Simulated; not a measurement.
# ZnO2, PBE: a self-consistent calculation at fixed positions

Program: an electronic-structure code (development build), plane waves with its own PAW datasets. The system is an isolated atom, molecule or cluster in a periodic box.

## Input

Lengths are in Å, energies in eV and positions fractional. Keys for the starting density, mixing and convergence are left out.

```yaml
crystal:
  lattice:
    - [13.578926, 0.0, 0.0]
    - [0.0, 13.578926, 0.0]
    - [0.0, 0.0, 13.578926]
  atoms:
    - { symbol: Zn, position: [0.5, 0.5, 0.5] }
    - { symbol: O, position: [0.5, 0.5, 0.618751164] }
    - { symbol: O, position: [0.5, 0.5, 0.381248836] }
kpoints:
  mp_grid: { grid: [1, 1, 1], shift: [0.0, 0.0, 0.0] }
magnetization:
  spin_polarized: false
scf:
  occupations: { method: fermi_dirac }
  lower_state_search: "off"
hamiltonian:
  pseudopotentials: { kind: paw }
  xc: pbe
total_charge: 1
basis:
  ecutwfc: 420
```

## Result

- Free energy: -4436.3257 eV per cell, -1478.7752 eV per atom (its zero depends on the PAW datasets)
- Energy extrapolated to zero smearing: -4436.2130 eV per cell
- Valence electrons: 23
- k-points at the start of the run: 1
- Spin: not polarised

Electrons near each atom are the smooth valence density's integral over a sphere (radii in Å: Zn 1.40, O 0.95). The spheres may overlap, only waves up to 11 Å⁻¹ are summed, and the values aren't ionic charges.

| Atom | Electrons |
|---|---|
| Zn 1 | 12.95 |
| O 2 | 5.34 |
| O 3 | 5.34 |

Long-wave Fourier components of the smooth valence density, as its integral over the cell times exp(-iG·r), in electrons:

| h k l | d, Å | Re | Im |
|---|---|---|---|
| 0 0 1 | 13.579 | -19.5 | 0.00 |
| 0 1 0 | 13.579 | -22.6 | 0.00 |
| 1 0 0 | 13.579 | -22.6 | 0.00 |
| 0 1 1 | 9.602 | 19.2 | 0.00 |
| 0 1 -1 | 9.602 | 19.2 | 0.00 |
| 1 0 1 | 9.602 | 19.2 | 0.00 |
| 1 0 -1 | 9.602 | 19.2 | 0.00 |
| 1 1 0 | 9.602 | 22.3 | 0.00 |
| 1 -1 0 | 9.602 | 22.3 | 0.00 |
| 1 1 1 | 7.840 | -18.9 | 0.00 |
| 1 1 -1 | 7.840 | -18.9 | 0.00 |
| 1 -1 1 | 7.840 | -18.9 | 0.00 |
| 1 -1 -1 | 7.840 | -18.9 | 0.00 |
| 0 0 2 | 6.790 | 11.2 | 0.00 |

This state isn't known to be the ground state.
